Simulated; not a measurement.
# Au2Rb2I6Cl, r2SCAN: a self-consistent calculation at fixed positions

Program: an electronic-structure code (development build), plane waves with its own PAW datasets. The cell is a crystal's, with a point defect. It was generated, and needn't be a real material.

## Input

Lengths are in Å, energies in eV and positions fractional. Keys for the starting density, mixing and convergence are left out.

```yaml
crystal:
  lattice:
    - [3.654333, 3.903726, 5.849201]
    - [3.533454, -3.88626, 5.90652]
    - [8.916566, 0.132963, 0.219067]
  atoms:
    - { symbol: Au, position: [0.021708, 0.991606, 0.003046] }
    - { symbol: Au, position: [0.487027, 0.496391, 0.50419] }
    - { symbol: Rb, position: [0.744584, 0.72242, 0.756759] }
    - { symbol: Rb, position: [0.271333, 0.269205, 0.247249] }
    - { symbol: I, position: [0.289075, 0.789899, 0.170457] }
    - { symbol: I, position: [0.193352, 0.72481, 0.81808] }
    - { symbol: I, position: [0.745896, 0.180681, 0.825539] }
    - { symbol: I, position: [0.810153, 0.26758, 0.175914] }
    - { symbol: I, position: [0.724678, 0.711669, 0.344947] }
    - { symbol: I, position: [0.290031, 0.272788, 0.642856] }
    - { symbol: Cl, position: [0.783258, 0.149046, 0.49352] }
kpoints:
  mp_grid: { grid: [3, 3, 3], shift: [0.5, 0.0, 0.5] }
magnetization:
  spin_polarized: false
scf:
  occupations: { method: fermi_dirac }
  lower_state_search: "off"
hamiltonian:
  pseudopotentials: { kind: paw }
  xc: r2scan
basis:
  ecutwfc: 500
```

## Result

- Free energy: -79140.7757 eV per cell, -7194.6160 eV per atom (its zero depends on the PAW datasets)
- Energy extrapolated to zero smearing: -79140.7260 eV per cell
- Valence electrons: 165
- k-points at the start of the run: 14
- Spin: not polarised

Electrons near each atom are the smooth valence density's integral over a sphere (radii in Å: Au 1.40, Rb 1.40, I 1.40, Cl 1.28). The spheres may overlap, only waves up to 11 Å⁻¹ are summed, and the values aren't ionic charges.

| Atom | Electrons |
|---|---|
| Au 1 | 17.94 |
| Au 2 | 17.95 |
| Rb 3 | 7.45 |
| Rb 4 | 7.44 |
| I 5 | 15.13 |
| I 6 | 15.09 |
| I 7 | 15.07 |
| I 8 | 15.11 |
| I 9 | 15.13 |
| I 10 | 15.22 |
| Cl 11 | 6.28 |

Long-wave Fourier components of the smooth valence density, as its integral over the cell times exp(-iG·r), in electrons:

| h k l | d, Å | Re | Im |
|---|---|---|---|
| 0 0 1 | 7.490 | 3.56 | -0.34 |
| 1 1 1 | 6.645 | 3.15 | -5.58 |
| 0 1 0 | 6.509 | 1.68 | -3.67 |
| 1 0 0 | 6.414 | 0.46 | 2.75 |
| 1 0 1 | 5.928 | 46.3 | -3.86 |
| 1 1 0 | 5.787 | 48.8 | 2.91 |
| 0 1 1 | 5.766 | 42.7 | 8.92 |
| 1 1 2 | 4.424 | 15.7 | 0.81 |
| 0 1 -1 | 4.353 | 25.0 | 4.97 |
| 1 0 -1 | 4.233 | 25.4 | -5.96 |
| 2 1 1 | 3.958 | 12.7 | -3.05 |
| 1 2 1 | 3.951 | 8.73 | 1.07 |
| 1 -1 0 | 3.893 | 12.7 | 4.19 |
| 1 0 2 | 3.828 | -26.4 | 2.92 |

This state isn't known to be the ground state.
